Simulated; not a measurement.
# Si2S2Hf2, r2SCAN: a self-consistent calculation at fixed positions

Program: an electronic-structure code (development build), plane waves with its own PAW datasets. The cell matches entry 1538432 of the Crystallography Open Database, at 1.031 times its volume per atom.

## Input

Lengths are in Å, energies in eV and positions fractional. Keys for the starting density, mixing and convergence are left out.

```yaml
crystal:
  lattice:
    - [3.555491, 0.0, 0.0]
    - [0.0, 3.555491, 0.0]
    - [0.0, 0.0, 8.080662]
  atoms:
    - { symbol: Si, position: [0.0, 0.0, 0.0] }
    - { symbol: Si, position: [0.5, 0.5, 0.0] }
    - { symbol: S, position: [0.0, 0.5, 0.615] }
    - { symbol: S, position: [0.5, 0.0, 0.385] }
    - { symbol: Hf, position: [0.0, 0.5, 0.269] }
    - { symbol: Hf, position: [0.5, 0.0, 0.731] }
kpoints:
  mp_grid: { grid: [5, 5, 3], shift: [0.0, 0.0, 0.5] }
magnetization:
  spin_polarized: false
scf:
  occupations: { method: fermi_dirac }
  lower_state_search: "off"
hamiltonian:
  pseudopotentials: { kind: paw }
  xc: r2scan
basis:
  ecutwfc: 500
```

## Result

- Free energy: -34563.3538 eV per cell, -5760.5590 eV per atom (its zero depends on the PAW datasets)
- Energy extrapolated to zero smearing: -34563.3219 eV per cell
- Valence electrons: 72
- k-points at the start of the run: 12
- Spin: not polarised

Electrons near each atom are the smooth valence density's integral over a sphere (radii in Å: Si 1.40, S 1.32, Hf 1.40). The spheres may overlap, only waves up to 11 Å⁻¹ are summed, and the values aren't ionic charges.

| Atom | Electrons |
|---|---|
| Si 1 | 3.64 |
| Si 2 | 3.64 |
| S 3 | 5.51 |
| S 4 | 5.51 |
| Hf 5 | 23.96 |
| Hf 6 | 23.96 |

Long-wave Fourier components of the smooth valence density, as its integral over the cell times exp(-iG·r), in electrons:

| h k l | d, Å | Re | Im |
|---|---|---|---|
| 0 0 1 | 8.081 | -7.02 | 0.00 |
| 0 0 2 | 4.040 | -34.6 | 0.00 |
| 0 1 1 | 3.254 | 0.00 | 32.3 |
| 0 1 -1 | 3.254 | 0.00 | -32.3 |
| 1 0 1 | 3.254 | 0.00 | -32.3 |
| 1 0 -1 | 3.254 | 0.00 | 32.3 |
| 0 0 3 | 2.694 | 14.9 | 0.00 |
| 0 1 2 | 2.669 | 0.00 | -3.25 |
| 0 1 -2 | 2.669 | 0.00 | 3.25 |
| 1 0 2 | 2.669 | 0.00 | 3.25 |
| 1 0 -2 | 2.669 | 0.00 | -3.25 |
| 1 1 0 | 2.514 | -33.0 | 0.00 |
| 1 -1 0 | 2.514 | -33.0 | 0.00 |
| 1 1 1 | 2.401 | 6.79 | 0.00 |

This state isn't known to be the ground state.
